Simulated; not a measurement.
# Tl2Sr4Cl2O6, PBE: a self-consistent calculation at fixed positions

Program: an electronic-structure code (development build), plane waves with its own PAW datasets. The cell is a known structure type with other elements put in, at an estimated volume. It was generated, and needn't be a real material.

## Input

Lengths are in Å, energies in eV and positions fractional. Keys for the starting density, mixing and convergence are left out.

```yaml
crystal:
  lattice:
    - [3.942919, 0.0, 0.0]
    - [-1.97146, 3.41467, 0.0]
    - [0.0, 0.0, 18.915771]
  atoms:
    - { symbol: Tl, position: [0.66667, 0.33333, 0.75] }
    - { symbol: Tl, position: [0.33333, 0.66667, 0.25] }
    - { symbol: Sr, position: [0.33333, 0.66667, 0.60842] }
    - { symbol: Sr, position: [0.66667, 0.33333, 0.10842] }
    - { symbol: Sr, position: [0.33333, 0.66667, 0.89158] }
    - { symbol: Sr, position: [0.66667, 0.33333, 0.39158] }
    - { symbol: Cl, position: [0.0, 0.0, 0.5] }
    - { symbol: Cl, position: [0.0, 0.0, 0.0] }
    - { symbol: O, position: [0.66667, 0.33333, 0.6353] }
    - { symbol: O, position: [0.33333, 0.66667, 0.1353] }
    - { symbol: O, position: [0.66667, 0.33333, 0.8647] }
    - { symbol: O, position: [0.33333, 0.66667, 0.3647] }
    - { symbol: O, position: [0.33333, 0.66667, 0.75] }
    - { symbol: O, position: [0.66667, 0.33333, 0.25] }
kpoints:
  mp_grid: { grid: [5, 5, 1], shift: [0.0, 0.0, 0.5] }
magnetization:
  spin_polarized: false
scf:
  occupations: { method: methfessel_paxton, width: 0.0481 }
  lower_state_search: "off"
hamiltonian:
  pseudopotentials: { kind: paw }
  xc: pbe
basis:
  ecutwfc: 420
```

## Result

- Free energy: -42641.8041 eV per cell, -3045.8432 eV per atom (its zero depends on the PAW datasets)
- Energy extrapolated to zero smearing: -42641.8041 eV per cell
- Valence electrons: 116
- k-points at the start of the run: 5
- Spin: not polarised

Electrons near each atom are the smooth valence density's integral over a sphere (radii in Å: Tl 1.40, Sr 1.40, Cl 1.28, O 0.95). The spheres may overlap, only waves up to 11 Å⁻¹ are summed, and the values aren't ionic charges.

| Atom | Electrons |
|---|---|
| Tl 1 | 11.38 |
| Tl 2 | 11.38 |
| Sr 3 | 8.23 |
| Sr 4 | 8.23 |
| Sr 5 | 8.23 |
| Sr 6 | 8.23 |
| Cl 7 | 6.28 |
| Cl 8 | 6.28 |
| O 9 | 5.68 |
| O 10 | 5.68 |
| O 11 | 5.68 |
| O 12 | 5.68 |
| O 13 | 5.61 |
| O 14 | 5.61 |

Long-wave Fourier components of the smooth valence density, as its integral over the cell times exp(-iG·r), in electrons:

| h k l | d, Å | Re | Im |
|---|---|---|---|
| 0 0 2 | 9.458 | -18.2 | 0.00 |
| 0 0 4 | 4.729 | -5.86 | 0.00 |
| 0 1 0 | 3.415 | -25.1 | 0.00 |
| 1 0 0 | 3.415 | -25.1 | 0.00 |
| 1 -1 0 | 3.415 | -25.1 | 0.00 |
| 1 0 1 | 3.360 | -6.02 | 0.00 |
| 1 0 -1 | 3.360 | 6.02 | 0.00 |
| 0 1 1 | 3.360 | 6.02 | 0.00 |
| 0 1 -1 | 3.360 | -6.02 | 0.00 |
| 1 -1 1 | 3.360 | 6.02 | 0.00 |
| 1 -1 -1 | 3.360 | -6.02 | 0.00 |
| 0 1 2 | 3.212 | 19.1 | 0.00 |
| 0 1 -2 | 3.212 | 19.1 | 0.00 |
| 1 0 2 | 3.212 | 19.1 | 0.00 |

This state isn't known to be the ground state.
